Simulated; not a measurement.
# Er3In3Rh3, a composed functional: a self-consistent calculation at fixed positions

Program: an electronic-structure code (development build), plane waves with its own PAW datasets. The cell matches entry 1534758 of the Crystallography Open Database, at 1.037 times its volume per atom.

## Input

Lengths are in Å, energies in eV and positions fractional. Keys for the starting density, mixing and convergence are left out.

```yaml
crystal:
  lattice:
    - [7.555323, 0.0, 0.0]
    - [-3.777661, 6.543102, 0.0]
    - [0.0, 0.0, 3.886563]
  atoms:
    - { symbol: Er, position: [0.59458, 0.0, 0.5] }
    - { symbol: Er, position: [0.40542, 0.40542, 0.5] }
    - { symbol: Er, position: [0.0, 0.59458, 0.5] }
    - { symbol: In, position: [0.25803, 0.0, 0.0] }
    - { symbol: In, position: [0.74197, 0.74197, 0.0] }
    - { symbol: In, position: [0.0, 0.25803, 0.0] }
    - { symbol: Rh, position: [0.3333, 0.6667, 0.0] }
    - { symbol: Rh, position: [0.6667, 0.3333, 0.0] }
    - { symbol: Rh, position: [0.0, 0.0, 0.5] }
kpoints:
  mp_grid: { grid: [3, 3, 5], shift: [0.0, 0.0, 0.5] }
magnetization:
  spin_polarized: false
scf:
  occupations: { method: fermi_dirac }
  lower_state_search: "off"
hamiltonian:
  pseudopotentials: { kind: paw }
  xc: { exchange: { b88: 0.27, slater: 0.73 }, correlation: pbesol }
basis:
  ecutwfc: 420
```

## Result

- Free energy: -70939.2432 eV per cell, -7882.1381 eV per atom (its zero depends on the PAW datasets)
- Energy extrapolated to zero smearing: -70938.3809 eV per cell
- Valence electrons: 156
- k-points at the start of the run: 12
- Spin: not polarised

Electrons near each atom are the smooth valence density's integral over a sphere (radii in Å: Er 1.40, In 1.40, Rh 1.40). The spheres may overlap, only waves up to 11 Å⁻¹ are summed, and the values aren't ionic charges.

| Atom | Electrons |
|---|---|
| Er 1 | 20.01 |
| Er 2 | 20.01 |
| Er 3 | 20.01 |
| In 4 | 11.60 |
| In 5 | 11.61 |
| In 6 | 11.60 |
| Rh 7 | 16.20 |
| Rh 8 | 16.20 |
| Rh 9 | 16.31 |

Long-wave Fourier components of the smooth valence density, as its integral over the cell times exp(-iG·r), in electrons:

| h k l | d, Å | Re | Im |
|---|---|---|---|
| 1 0 0 | 6.543 | -2.77 | 0.00 |
| 0 1 0 | 6.543 | -2.77 | 0.00 |
| 1 -1 0 | 6.543 | -2.79 | 0.00 |
| 0 0 1 | 3.887 | -9.94 | 0.00 |
| 1 1 0 | 3.778 | 6.80 | 15.0 |
| 2 -1 0 | 3.778 | 6.80 | -15.0 |
| 1 -2 0 | 3.778 | 6.80 | 15.0 |
| 1 0 1 | 3.341 | -5.75 | 0.00 |
| 1 0 -1 | 3.341 | -5.75 | 0.00 |
| 0 1 1 | 3.341 | -5.75 | 0.00 |
| 0 1 -1 | 3.341 | -5.75 | 0.00 |
| 1 -1 1 | 3.341 | -5.77 | 0.00 |
| 1 -1 -1 | 3.341 | -5.77 | 0.00 |
| 2 0 0 | 3.272 | 18.7 | 0.00 |

This state isn't known to be the ground state.
